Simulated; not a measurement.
# Pt4Sb4Fe4, PBE: a self-consistent calculation at fixed positions

Program: an electronic-structure code (development build), plane waves with its own PAW datasets. The cell is disordered. It was generated, and needn't be a real material.

## Input

Lengths are in Å, energies in eV and positions fractional. Keys for the starting density, mixing and convergence are left out.

```yaml
crystal:
  lattice:
    - [6.577982, -0.203624, -0.789827]
    - [0.671829, 5.483203, 0.680774]
    - [0.581501, -1.381589, 7.438664]
  atoms:
    - { symbol: Pt, position: [0.336913, 0.574859, 0.038979] }
    - { symbol: Pt, position: [0.893461, 0.784421, 0.274343] }
    - { symbol: Pt, position: [0.750739, 0.074018, 0.692771] }
    - { symbol: Pt, position: [0.647061, 0.576006, 0.663212] }
    - { symbol: Sb, position: [0.112229, 0.172067, 0.975792] }
    - { symbol: Sb, position: [0.225272, 0.452123, 0.585689] }
    - { symbol: Sb, position: [0.452124, 0.799203, 0.361807] }
    - { symbol: Sb, position: [0.740986, 0.427913, 0.024532] }
    - { symbol: Fe, position: [0.527076, 0.010397, 0.036385] }
    - { symbol: Fe, position: [0.636074, 0.252709, 0.357496] }
    - { symbol: Fe, position: [0.99469, 0.716251, 0.852996] }
    - { symbol: Fe, position: [0.337767, 0.958414, 0.699253] }
kpoints:
  mp_grid: { grid: [3, 3, 3], shift: [0.5, 0.5, 0.5] }
magnetization:
  spin_polarized: false
scf:
  occupations: { method: fermi_dirac }
  lower_state_search: "off"
hamiltonian:
  pseudopotentials: { kind: paw }
  xc: pbe
basis:
  ecutwfc: 420
```

## Result

- Free energy: -93942.2174 eV per cell, -7828.5181 eV per atom (its zero depends on the PAW datasets)
- Energy extrapolated to zero smearing: -93941.7396 eV per cell
- Valence electrons: 196
- k-points at the start of the run: 14
- Spin: not polarised

Electrons near each atom are the smooth valence density's integral over a sphere (radii in Å: Pt 1.40, Sb 1.40, Fe 1.40). The spheres may overlap, only waves up to 11 Å⁻¹ are summed, and the values aren't ionic charges.

| Atom | Electrons |
|---|---|
| Pt 1 | 16.81 |
| Pt 2 | 16.60 |
| Pt 3 | 16.67 |
| Pt 4 | 16.76 |
| Sb 5 | 13.02 |
| Sb 6 | 12.86 |
| Sb 7 | 12.97 |
| Sb 8 | 13.06 |
| Fe 9 | 15.17 |
| Fe 10 | 15.09 |
| Fe 11 | 15.28 |
| Fe 12 | 15.21 |

Long-wave Fourier components of the smooth valence density, as its integral over the cell times exp(-iG·r), in electrons:

| h k l | d, Å | Re | Im |
|---|---|---|---|
| 0 0 1 | 7.575 | 15.1 | 17.0 |
| 1 0 0 | 6.606 | -23.8 | 14.5 |
| 0 1 0 | 5.544 | 1.13 | 16.4 |
| 1 0 -1 | 5.059 | 4.45 | -17.2 |
| 1 0 1 | 4.903 | 20.5 | -0.44 |
| 0 1 -1 | 4.579 | -2.79 | -4.17 |
| 1 1 0 | 4.409 | 2.59 | 8.71 |
| 0 1 1 | 4.375 | 0.80 | 1.13 |
| 1 -1 0 | 4.101 | -15.7 | -4.54 |
| 1 1 -1 | 3.912 | -13.3 | -0.19 |
| 0 0 2 | 3.787 | 1.28 | -9.73 |
| 1 1 1 | 3.716 | 5.75 | -7.53 |
| 1 -1 1 | 3.631 | -1.07 | -4.05 |
| 1 -1 -1 | 3.583 | -1.69 | -6.87 |

This state isn't known to be the ground state.
